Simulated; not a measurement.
# PI4, r2SCAN: a self-consistent calculation at fixed positions

Program: an electronic-structure code (development build), plane waves with its own PAW datasets. The cell is a crystal's, with a point defect. It was generated, and needn't be a real material.

## Input

Lengths are in Å, energies in eV and positions fractional. Keys for the starting density, mixing and convergence are left out.

```yaml
crystal:
  lattice:
    - [4.544819, -0.019446, 0.06093]
    - [0.995643, 7.00693, 0.00295]
    - [2.173379, 0.883257, 7.256441]
  atoms:
    - { symbol: P, position: [0.370927, 0.846675, 0.02847] }
    - { symbol: I, position: [0.448179, 0.223234, 0.625585] }
    - { symbol: I, position: [0.569709, 0.749639, 0.360043] }
    - { symbol: I, position: [0.217905, 0.311529, 0.157063] }
    - { symbol: I, position: [0.821339, 0.696028, 0.79058] }
kpoints:
  mp_grid: { grid: [4, 3, 3], shift: [0.0, 0.0, 0.0] }
magnetization:
  spin_polarized: false
scf:
  occupations: { method: fermi_dirac }
  lower_state_search: "off"
hamiltonian:
  pseudopotentials: { kind: paw }
  xc: r2scan
basis:
  ecutwfc: 500
```

## Result

- Free energy: -30868.8698 eV per cell, -6173.7740 eV per atom (its zero depends on the PAW datasets)
- Energy extrapolated to zero smearing: -30868.7771 eV per cell
- Valence electrons: 73
- k-points at the start of the run: 19
- Spin: not polarised

Electrons near each atom are the smooth valence density's integral over a sphere (radii in Å: P 1.39, I 1.40). The spheres may overlap, only waves up to 11 Å⁻¹ are summed, and the values aren't ionic charges.

| Atom | Electrons |
|---|---|
| P 1 | 3.80 |
| I 2 | 14.92 |
| I 3 | 14.93 |
| I 4 | 14.90 |
| I 5 | 14.98 |

Long-wave Fourier components of the smooth valence density, as its integral over the cell times exp(-iG·r), in electrons:

| h k l | d, Å | Re | Im |
|---|---|---|---|
| 0 0 1 | 7.228 | -4.29 | 0.33 |
| 0 1 0 | 6.960 | -5.97 | 3.49 |
| 0 1 1 | 5.348 | -6.39 | 1.04 |
| 0 1 -1 | 4.735 | -1.49 | -1.66 |
| 1 0 0 | 4.320 | -17.6 | -1.70 |
| 1 0 1 | 4.277 | 2.06 | -2.67 |
| 1 1 1 | 3.949 | -17.9 | -3.30 |
| 1 1 0 | 3.839 | -34.0 | 0.81 |
| 0 0 2 | 3.614 | -14.9 | -5.99 |
| 1 -1 0 | 3.522 | 22.1 | -2.37 |
| 0 2 0 | 3.480 | -39.6 | -0.95 |
| 1 -1 1 | 3.400 | 29.2 | 0.86 |
| 0 1 2 | 3.379 | -30.0 | -5.82 |
| 1 0 -1 | 3.319 | 27.3 | -8.47 |

This state isn't known to be the ground state.
